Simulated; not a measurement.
# Ba2Gd2Mn2Se6, r2SCAN: a self-consistent calculation at fixed positions

Program: an electronic-structure code (development build), plane waves with its own PAW datasets. The cell is a known structure type with other elements put in, then strained and with its atoms displaced. It was generated, and needn't be a real material.

## Input

Lengths are in Å, energies in eV and positions fractional. Keys for the starting density, mixing and convergence are left out.

```yaml
crystal:
  lattice:
    - [4.087246, 0.078588, 0.025047]
    - [1.897404, -7.582565, 0.036918]
    - [-0.065865, 0.034479, -10.72981]
  atoms:
    - { symbol: Ba, position: [0.741314, 0.520974, 0.757193] }
    - { symbol: Ba, position: [0.236697, 0.497997, 0.240439] }
    - { symbol: Gd, position: [0.991885, 0.989963, 0.997989] }
    - { symbol: Gd, position: [0.035639, 0.992235, 0.496124] }
    - { symbol: Mn, position: [0.443388, 0.076179, 0.749925] }
    - { symbol: Mn, position: [0.557813, 0.925587, 0.250907] }
    - { symbol: Se, position: [0.347059, 0.248708, 0.937926] }
    - { symbol: Se, position: [0.576492, 0.769363, 0.464774] }
    - { symbol: Se, position: [0.603389, 0.755653, 0.043703] }
    - { symbol: Se, position: [0.373157, 0.248822, 0.551547] }
    - { symbol: Se, position: [0.08073, 0.914284, 0.758353] }
    - { symbol: Se, position: [0.990906, 0.082985, 0.244115] }
kpoints:
  mp_grid: { grid: [5, 3, 2], shift: [0.5, 0.0, 0.5] }
magnetization:
  spin_polarized: false
scf:
  occupations: { method: fermi_dirac }
  lower_state_search: standard
hamiltonian:
  pseudopotentials: { kind: paw }
  xc: r2scan
basis:
  ecutwfc: 500
```

## Result

- Free energy: -71296.7833 eV per cell, -5941.3986 eV per atom (its zero depends on the PAW datasets)
- Energy extrapolated to zero smearing: -71296.6004 eV per cell
- Valence electrons: 182
- k-points at the start of the run: 15
- Spin: not polarised

Electrons near each atom are the smooth valence density's integral over a sphere (radii in Å: Ba 1.40, Gd 1.40, Mn 1.40, Se 1.40). The spheres may overlap, only waves up to 11 Å⁻¹ are summed, and the values aren't ionic charges.

| Atom | Electrons |
|---|---|
| Ba 1 | 7.28 |
| Ba 2 | 7.28 |
| Gd 3 | 15.98 |
| Gd 4 | 16.01 |
| Mn 5 | 14.67 |
| Mn 6 | 14.47 |
| Se 7 | 15.15 |
| Se 8 | 15.21 |
| Se 9 | 15.17 |
| Se 10 | 15.12 |
| Se 11 | 15.39 |
| Se 12 | 15.30 |

Long-wave Fourier components of the smooth valence density, as its integral over the cell times exp(-iG·r), in electrons:

| h k l | d, Å | Re | Im |
|---|---|---|---|
| 0 0 1 | 10.729 | 1.65 | 3.04 |
| 0 1 0 | 7.617 | 69.8 | 2.73 |
| 0 1 -1 | 6.231 | -15.0 | 1.43 |
| 0 1 1 | 6.191 | 13.1 | -0.23 |
| 0 0 2 | 5.364 | 8.09 | 1.55 |
| 0 1 -2 | 4.400 | -6.03 | 1.86 |
| 0 1 2 | 4.372 | -3.70 | 6.07 |
| 1 0 0 | 3.984 | -10.8 | -13.5 |
| 1 1 0 | 3.908 | -10.2 | -10.2 |
| 0 2 0 | 3.809 | 10.5 | 5.24 |
| 1 0 -1 | 3.748 | -11.2 | 6.37 |
| 1 0 1 | 3.722 | 19.7 | 0.94 |
| 1 1 -1 | 3.688 | 9.04 | 4.30 |
| 1 1 1 | 3.656 | -10.0 | 0.72 |

This state isn't known to be the ground state.
